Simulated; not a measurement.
# Nb4K4O12, PBE: a self-consistent calculation at fixed positions

Program: an electronic-structure code (development build), plane waves with its own PAW datasets. The cell is a slab in vacuum. It was generated, and needn't be a real material.

## Input

Lengths are in Å, energies in eV and positions fractional. Keys for the starting density, mixing and convergence are left out.

```yaml
crystal:
  lattice:
    - [4.112752, 0.0, 0.0]
    - [0.125196, -4.155868, 0.0]
    - [0.0, 0.0, 33.07369081]
  atoms:
    - { symbol: Nb, position: [0.992152, 0.01921, 0.27544012] }
    - { symbol: Nb, position: [0.011683, 0.00669, 0.40365304] }
    - { symbol: Nb, position: [0.006521, 0.993751, 0.52642663] }
    - { symbol: Nb, position: [0.9885, 0.021035, 0.65129685] }
    - { symbol: K, position: [0.489236, 0.523384, 0.34029406] }
    - { symbol: K, position: [0.511094, 0.551323, 0.46573455] }
    - { symbol: K, position: [0.534773, 0.560004, 0.59332323] }
    - { symbol: K, position: [0.542895, 0.546322, 0.72045843] }
    - { symbol: O, position: [0.468569, 0.019423, 0.27709939] }
    - { symbol: O, position: [0.492106, 0.026035, 0.40359988] }
    - { symbol: O, position: [0.533126, 0.020299, 0.53369518] }
    - { symbol: O, position: [0.513403, 0.044165, 0.65621343] }
    - { symbol: O, position: [0.997451, 0.020222, 0.34564237] }
    - { symbol: O, position: [0.026613, 0.04134, 0.47188189] }
    - { symbol: O, position: [0.025265, 0.063643, 0.59951729] }
    - { symbol: O, position: [0.050111, 0.048145, 0.72455988] }
    - { symbol: O, position: [0.00537, 0.540716, 0.2784848] }
    - { symbol: O, position: [0.997727, 0.571589, 0.40493132] }
    - { symbol: O, position: [0.030202, 0.553866, 0.53321834] }
    - { symbol: O, position: [0.033991, 0.547254, 0.65862903] }
kpoints:
  mp_grid: { grid: [5, 4, 1], shift: [0.0, 0.0, 0.0] }
magnetization:
  spin_polarized: false
scf:
  occupations: { method: fermi_dirac }
hamiltonian:
  pseudopotentials: { kind: paw }
  xc: pbe
basis:
  ecutwfc: 420
efield:
  axis: 3
  dipole_correction: true
```

## Result

- Free energy: -31183.6094 eV per cell, -1559.1805 eV per atom (its zero depends on the PAW datasets)
- Energy extrapolated to zero smearing: -31183.4755 eV per cell
- Valence electrons: 160
- k-points at the start of the run: 11
- Spin: not polarised

Electrons near each atom are the smooth valence density's integral over a sphere (radii in Å: Nb 1.40, K 1.40, O 0.95). The spheres may overlap, only waves up to 11 Å⁻¹ are summed, and the values aren't ionic charges.

| Atom | Electrons |
|---|---|
| Nb 1 | 11.35 |
| Nb 2 | 11.94 |
| Nb 3 | 12.03 |
| Nb 4 | 12.08 |
| K 5 | 7.87 |
| K 6 | 7.88 |
| K 7 | 7.88 |
| K 8 | 7.83 |
| O 9 | 5.65 |
| O 10 | 5.69 |
| O 11 | 5.68 |
| O 12 | 5.68 |
| O 13 | 5.65 |
| O 14 | 5.76 |
| O 15 | 5.82 |
| O 16 | 5.36 |
| O 17 | 5.63 |
| O 18 | 5.75 |
| O 19 | 5.72 |
| O 20 | 5.65 |

Long-wave Fourier components of the smooth valence density, as its integral over the cell times exp(-iG·r), in electrons:

| h k l | d, Å | Re | Im |
|---|---|---|---|
| 0 0 1 | 33.074 | -101 | -5.78 |
| 0 0 2 | 16.537 | -1.39 | -0.43 |
| 0 0 3 | 11.025 | 33.3 | 6.99 |
| 0 0 4 | 8.268 | 1.10 | 0.25 |
| 0 0 5 | 6.615 | -18.1 | -9.67 |
| 0 0 6 | 5.512 | -3.45 | 0.71 |
| 0 0 7 | 4.725 | 11.1 | 21.0 |
| 0 1 0 | 4.156 | 31.1 | 2.74 |
| 0 0 8 | 4.134 | 11.8 | -29.8 |
| 0 1 1 | 4.123 | -19.0 | -8.16 |
| 0 1 -1 | 4.123 | -20.9 | 2.40 |
| 1 0 0 | 4.111 | 29.8 | -2.09 |
| 1 0 1 | 4.080 | -20.8 | -3.80 |
| 1 0 -1 | 4.080 | -17.0 | 6.04 |

This state isn't known to be the ground state.
